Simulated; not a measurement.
# Mn2F4, PBE0: a self-consistent calculation at fixed positions

Program: an electronic-structure code (development build), plane waves with its own PAW datasets. The cell matches entry 9009076 of the Crystallography Open Database, at 1.010 times its volume per atom.

## Input

Lengths are in Å, energies in eV and positions fractional. Keys for the starting density, mixing and convergence are left out.

```yaml
crystal:
  lattice:
    - [4.888921, 0.0, 0.0]
    - [0.0, 4.888921, 0.0]
    - [0.0, 0.0, 3.320441]
  atoms:
    - { symbol: Mn, position: [0.0, 0.0, 0.0], spin: 4.5 }
    - { symbol: Mn, position: [0.5, 0.5, 0.5], spin: 4.5 }
    - { symbol: F, position: [0.305, 0.305, 0.0] }
    - { symbol: F, position: [0.195, 0.805, 0.5] }
    - { symbol: F, position: [0.695, 0.695, 0.0] }
    - { symbol: F, position: [0.805, 0.195, 0.5] }
kpoints:
  mp_grid: { grid: [2, 2, 3], shift: [0, 0, 0] }
magnetization:
  spin_polarized: true
scf:
  occupations: { method: cold, width: 0.0203 }
  lower_state_search: full
hamiltonian:
  pseudopotentials: { kind: paw }
  xc: pbe0
basis:
  ecutwfc: 420
```

## Result

The hybrid ran on the mesh above. Its free energy and density were then corrected to a 4×4×5 mesh, by adding the change that a PBE run showed between the two meshes.

- Free energy: -11035.4509 eV per cell, -1839.2418 eV per atom (its zero depends on the PAW datasets)
- Valence electrons: 58
- Spin: collinear
- Total spin moment of the cell: about 0.0 μB

Electrons near each atom are the smooth valence density's integral over a sphere (radii in Å: Mn 1.40, F 0.96). The spheres may overlap, only waves up to 11 Å⁻¹ are summed, and the values aren't ionic charges. The spin moments are the program's own, from other spheres that don't overlap.

| Atom | Electrons | Spin moment, μB |
|---|---|---|
| Mn 1 | 14.03 | -4.27 |
| Mn 2 | 14.03 | 4.27 |
| F 3 | 6.77 | 0.03 |
| F 4 | 6.77 | -0.03 |
| F 5 | 6.77 | 0.03 |
| F 6 | 6.77 | -0.03 |

Long-wave Fourier components of the smooth valence density, as its integral over the cell times exp(-iG·r), in electrons:

| h k l | d, Å | Re | Im |
|---|---|---|---|
| 1 1 0 | 3.457 | 24.8 | 0.00 |
| 1 -1 0 | 3.457 | 24.8 | 0.00 |
| 0 1 1 | 2.747 | 12.5 | 0.00 |
| 0 1 -1 | 2.747 | 12.5 | 0.00 |
| 1 0 1 | 2.747 | 12.5 | 0.00 |
| 1 0 -1 | 2.747 | 12.5 | 0.00 |
| 0 2 0 | 2.445 | 3.30 | 0.00 |
| 2 0 0 | 2.445 | 3.30 | 0.00 |
| 1 1 1 | 2.395 | -16.9 | 0.00 |
| 1 1 -1 | 2.395 | -16.9 | 0.00 |
| 1 -1 1 | 2.395 | 16.9 | 0.00 |
| 1 -1 -1 | 2.395 | 16.9 | 0.00 |
| 1 2 0 | 2.186 | 10.6 | 0.00 |
| 1 -2 0 | 2.186 | -10.6 | 0.00 |

This state isn't known to be the ground state.
